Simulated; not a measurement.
# Ti4Ga2, r2SCAN: a self-consistent calculation at fixed positions

Program: an electronic-structure code (development build), plane waves with its own PAW datasets. The cell is a known structure type with other elements put in, then strained and with its atoms displaced. It was generated, and needn't be a real material.

## Input

Lengths are in Å, energies in eV and positions fractional. Keys for the starting density, mixing and convergence are left out.

```yaml
crystal:
  lattice:
    - [4.459574, -0.014959, -0.041017]
    - [-2.242742, 3.925731, 0.017388]
    - [-0.050246, -0.004414, 5.474769]
  atoms:
    - { symbol: Ti, position: [0.340094, 0.690196, 0.764088] }
    - { symbol: Ti, position: [0.690972, 0.330648, 0.246163] }
    - { symbol: Ga, position: [0.337751, 0.677283, 0.237279] }
    - { symbol: Ga, position: [0.668382, 0.326935, 0.75857] }
    - { symbol: Ti, position: [0.999694, 0.983395, 0.999422] }
    - { symbol: Ti, position: [0.995875, 0.984158, 0.4898] }
kpoints:
  mp_grid: { grid: [5, 5, 4], shift: [0.0, 0.5, 0.0] }
magnetization:
  spin_polarized: false
scf:
  occupations: { method: fermi_dirac }
  lower_state_search: "off"
hamiltonian:
  pseudopotentials: { kind: paw }
  xc: r2scan
basis:
  ecutwfc: 500
```

## Result

- Free energy: -17600.6025 eV per cell, -2933.4338 eV per atom (its zero depends on the PAW datasets)
- Energy extrapolated to zero smearing: -17600.5026 eV per cell
- Valence electrons: 74
- k-points at the start of the run: 51
- Spin: not polarised

Electrons near each atom are the smooth valence density's integral over a sphere (radii in Å: Ti 1.40, Ga 1.40). The spheres may overlap, only waves up to 11 Å⁻¹ are summed, and the values aren't ionic charges.

| Atom | Electrons |
|---|---|
| Ti 1 | 11.00 |
| Ti 2 | 11.01 |
| Ga 3 | 12.46 |
| Ga 4 | 12.43 |
| Ti 5 | 10.95 |
| Ti 6 | 10.88 |

Long-wave Fourier components of the smooth valence density, as its integral over the cell times exp(-iG·r), in electrons:

| h k l | d, Å | Re | Im |
|---|---|---|---|
| 0 0 1 | 5.474 | 2.72 | -0.64 |
| 0 1 0 | 3.918 | 0.59 | 2.45 |
| 1 -1 0 | 3.887 | -4.48 | -1.15 |
| 1 0 0 | 3.864 | -0.87 | 1.24 |
| 1 -1 -1 | 3.192 | -5.05 | 0.56 |
| 0 1 -1 | 3.189 | -3.97 | 0.50 |
| 0 1 1 | 3.184 | 2.21 | 0.97 |
| 1 0 -1 | 3.182 | 1.64 | 0.71 |
| 1 -1 1 | 3.147 | 2.68 | 0.21 |
| 1 0 1 | 3.132 | -3.76 | -2.25 |
| 0 0 2 | 2.737 | -17.2 | 1.32 |
| 1 -2 0 | 2.260 | 36.7 | -1.63 |
| 1 -1 -2 | 2.254 | 25.0 | -1.65 |
| 1 0 -2 | 2.251 | 24.1 | -1.17 |

This state isn't known to be the ground state.
